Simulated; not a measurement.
# V2P2Na2O10, PBEsol: a self-consistent calculation at fixed positions

Program: an electronic-structure code (development build), plane waves with its own PAW datasets. The cell is a slab in vacuum. It was generated, and needn't be a real material.

## Input

Lengths are in Å, energies in eV and positions fractional. Keys for the starting density, mixing and convergence are left out.

```yaml
crystal:
  lattice:
    - [7.110376, 0.0, 0.0]
    - [0.089233, -8.410301, 0.0]
    - [0.0, 0.0, 22.35443455]
  atoms:
    - { symbol: V, position: [0.822066, 0.261123, 0.5140807] }
    - { symbol: V, position: [0.967786, 0.760217, 0.38604455] }
    - { symbol: P, position: [0.231218, 0.442973, 0.38441325] }
    - { symbol: P, position: [0.531783, 0.927392, 0.51293687] }
    - { symbol: Na, position: [0.691275, 0.413392, 0.38023776] }
    - { symbol: Na, position: [0.060734, 0.911997, 0.51222294] }
    - { symbol: O, position: [0.529643, 0.176109, 0.50822017] }
    - { symbol: O, position: [0.248393, 0.673361, 0.3820533] }
    - { symbol: O, position: [0.873819, 0.03305, 0.54074898] }
    - { symbol: O, position: [0.511446, 0.526843, 0.61976225] }
    - { symbol: O, position: [0.746869, 0.331198, 0.59288286] }
    - { symbol: O, position: [0.614485, 0.819915, 0.56554094] }
    - { symbol: O, position: [0.694302, 0.452139, 0.48843215] }
    - { symbol: O, position: [0.075372, 0.958965, 0.41379525] }
    - { symbol: O, position: [0.806923, 0.185182, 0.42898876] }
    - { symbol: O, position: [0.965504, 0.674328, 0.47079616] }
kpoints:
  mp_grid: { grid: [3, 2, 1], shift: [0.5, 0.5, 0.0] }
magnetization:
  spin_polarized: false
scf:
  occupations: { method: fermi_dirac }
  lower_state_search: "off"
hamiltonian:
  pseudopotentials: { kind: paw }
  xc: pbesol
efield:
  axis: 3
  dipole_correction: true
  amplitude: -0.232
basis:
  ecutwfc: 420
```

## Result

- Free energy: -15783.3728 eV per cell, -986.4608 eV per atom (its zero depends on the PAW datasets)
- Energy extrapolated to zero smearing: -15782.9694 eV per cell
- Valence electrons: 114
- k-points at the start of the run: 3
- Spin: not polarised

Electrons near each atom are the smooth valence density's integral over a sphere (radii in Å: V 1.40, P 1.39, Na 1.40, O 0.95). The spheres may overlap, only waves up to 11 Å⁻¹ are summed, and the values aren't ionic charges.

| Atom | Electrons |
|---|---|
| V 1 | 12.44 |
| V 2 | 12.00 |
| P 3 | 3.98 |
| P 4 | 4.99 |
| Na 5 | 8.20 |
| Na 6 | 8.94 |
| O 7 | 5.33 |
| O 8 | 5.42 |
| O 9 | 5.46 |
| O 10 | 5.04 |
| O 11 | 5.27 |
| O 12 | 5.56 |
| O 13 | 5.36 |
| O 14 | 5.37 |
| O 15 | 5.37 |
| O 16 | 5.33 |

Long-wave Fourier components of the smooth valence density, as its integral over the cell times exp(-iG·r), in electrons:

| h k l | d, Å | Re | Im |
|---|---|---|---|
| 0 0 1 | 22.354 | -99.8 | -14.8 |
| 0 0 2 | 11.177 | 64.3 | 20.6 |
| 0 1 0 | 8.410 | -1.00 | -0.24 |
| 0 1 1 | 7.872 | 4.57 | 5.96 |
| 0 1 -1 | 7.872 | -10.6 | -1.11 |
| 0 0 3 | 7.452 | -24.6 | -13.9 |
| 1 0 0 | 7.110 | 16.7 | 32.8 |
| 1 0 1 | 6.776 | -20.6 | -45.2 |
| 1 0 -1 | 6.776 | -10.0 | -16.6 |
| 0 1 2 | 6.720 | 0.79 | -13.2 |
| 0 1 -2 | 6.720 | 23.6 | -2.05 |
| 1 0 2 | 5.999 | 20.2 | 47.6 |
| 1 0 -2 | 5.999 | 2.83 | 3.42 |
| 0 0 4 | 5.589 | -2.52 | -1.57 |

This state isn't known to be the ground state.
